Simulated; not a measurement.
# Hf3Zn8, PBE: a self-consistent calculation at fixed positions

Program: an electronic-structure code (development build), plane waves with its own PAW datasets. The cell is a crystal's, with a point defect. It was generated, and needn't be a real material.

## Input

Lengths are in Å, energies in eV and positions fractional. Keys for the starting density, mixing and convergence are left out.

```yaml
crystal:
  lattice:
    - [-3.755572, 7.445774, 3.636203]
    - [3.719132, -0.054166, 3.708094]
    - [3.66348, 3.676098, 0.001486]
  atoms:
    - { symbol: Hf, position: [0.002517, 0.999095, 0.991328] }
    - { symbol: Hf, position: [0.503665, 0.483877, 0.01584] }
    - { symbol: Hf, position: [0.131392, 0.371771, 0.219] }
    - { symbol: Zn, position: [0.309466, 0.946851, 0.624383] }
    - { symbol: Zn, position: [0.810799, 0.419861, 0.648] }
    - { symbol: Zn, position: [0.065152, 0.707619, 0.573107] }
    - { symbol: Zn, position: [0.569193, 0.179006, 0.608295] }
    - { symbol: Zn, position: [0.331972, 0.947804, 0.078636] }
    - { symbol: Zn, position: [0.809037, 0.41351, 0.146052] }
    - { symbol: Zn, position: [0.2936, 0.432222, 0.646046] }
    - { symbol: Zn, position: [0.810179, 0.976674, 0.603801] }
kpoints:
  mp_grid: { grid: [2, 4, 4], shift: [0.0, 0.5, 0.0] }
magnetization:
  spin_polarized: false
scf:
  occupations: { method: fermi_dirac }
  lower_state_search: "off"
hamiltonian:
  pseudopotentials: { kind: paw }
  xc: pbe
basis:
  ecutwfc: 420
```

## Result

- Free energy: -73716.2986 eV per cell, -6701.4817 eV per atom (its zero depends on the PAW datasets)
- Energy extrapolated to zero smearing: -73716.1578 eV per cell
- Valence electrons: 174
- k-points at the start of the run: 16
- Spin: not polarised

Electrons near each atom are the smooth valence density's integral over a sphere (radii in Å: Hf 1.40, Zn 1.40). The spheres may overlap, only waves up to 11 Å⁻¹ are summed, and the values aren't ionic charges.

| Atom | Electrons |
|---|---|
| Hf 1 | 23.85 |
| Hf 2 | 23.72 |
| Hf 3 | 23.92 |
| Zn 4 | 11.46 |
| Zn 5 | 11.42 |
| Zn 6 | 11.44 |
| Zn 7 | 11.44 |
| Zn 8 | 11.47 |
| Zn 9 | 11.44 |
| Zn 10 | 11.49 |
| Zn 11 | 11.44 |

Long-wave Fourier components of the smooth valence density, as its integral over the cell times exp(-iG·r), in electrons:

| h k l | d, Å | Re | Im |
|---|---|---|---|
| 1 0 0 | 8.547 | 16.5 | -17.3 |
| 0 1 0 | 4.484 | -10.4 | -22.9 |
| 1 0 1 | 4.456 | -13.0 | -17.6 |
| 0 1 1 | 4.447 | -16.7 | 14.9 |
| 1 -1 0 | 4.329 | 11.0 | -6.43 |
| 2 0 0 | 4.274 | 10.6 | 3.34 |
| 1 1 1 | 4.246 | 13.1 | -9.62 |
| 0 0 1 | 4.244 | 16.8 | 5.33 |
| 2 0 1 | 3.712 | 18.5 | -4.91 |
| 1 -1 -1 | 3.700 | 22.8 | 3.40 |
| 1 1 0 | 3.689 | 21.9 | 1.60 |
| 2 -1 0 | 3.443 | 14.1 | 11.0 |
| 2 1 1 | 3.376 | 10.5 | 14.8 |
| 1 0 -1 | 3.370 | 8.93 | 6.38 |

This state isn't known to be the ground state.
